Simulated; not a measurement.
# B2, a composed functional: a self-consistent calculation at fixed positions

Program: an electronic-structure code (development build), plane waves with its own PAW datasets. The cell is a known structure type with other elements put in, then strained and with its atoms displaced. It was generated, and needn't be a real material.

## Input

Lengths are in Å, energies in eV and positions fractional. Keys for the starting density, mixing and convergence are left out.

```yaml
crystal:
  lattice:
    - [2.009203, 0.033635, 0.026224]
    - [-0.975469, 1.734636, -0.020647]
    - [0.041526, -0.013778, 3.262275]
  atoms:
    - { symbol: B, position: [0.341906, 0.695331, 0.253782] }
    - { symbol: B, position: [0.692022, 0.351606, 0.753827] }
kpoints:
  mp_grid: { grid: [7, 7, 4], shift: [0, 0, 0] }
magnetization:
  spin_polarized: false
scf:
  occupations: { method: fermi_dirac }
hamiltonian:
  pseudopotentials: { kind: paw }
  xc: { preset: r2scan0, exx: 0.063 }
basis:
  ecutwfc: 500
```

## Result

The hybrid ran on the mesh above. Its free energy and density were then corrected to a 10×10×6 mesh, by adding the change that an r2SCAN run showed between the two meshes.

- Free energy: -309.7522 eV per cell, -154.8761 eV per atom (its zero depends on the PAW datasets)
- Valence electrons: 6
- k-points at the start of the run: 99
- Spin: not polarised

Electrons near each atom are the smooth valence density's integral over a sphere (radii in Å: B 1.15). The spheres may overlap, only waves up to 11 Å⁻¹ are summed, and the values aren't ionic charges.

| Atom | Electrons |
|---|---|
| B 1 | 3.36 |
| B 2 | 3.36 |

Long-wave Fourier components of the smooth valence density, as its integral over the cell times exp(-iG·r), in electrons:

| h k l | d, Å | Re | Im |
|---|---|---|---|
| 1 0 0 | 1.768 | -0.23 | 0.02 |
| 0 1 0 | 1.751 | -0.22 | 0.03 |
| 1 -1 0 | 1.717 | -0.24 | -0.01 |
| 0 0 2 | 1.631 | -0.21 | 0.01 |
| 1 0 1 | 1.566 | -0.13 | 0.02 |
| 0 1 -1 | 1.548 | -0.10 | 0.01 |
| 1 0 -1 | 1.542 | 0.09 | -0.01 |
| 0 1 1 | 1.537 | 0.08 | -0.01 |
| 1 -1 1 | 1.536 | 0.07 | 0.00 |
| 1 0 2 | 1.210 | -0.06 | 0.01 |
| 0 1 -2 | 1.199 | -0.06 | 0.01 |
| 1 -1 2 | 1.198 | -0.08 | 0.00 |
| 0 1 2 | 1.188 | -0.06 | 0.01 |
| 1 0 -2 | 1.188 | -0.06 | 0.00 |

This state isn't known to be the ground state.
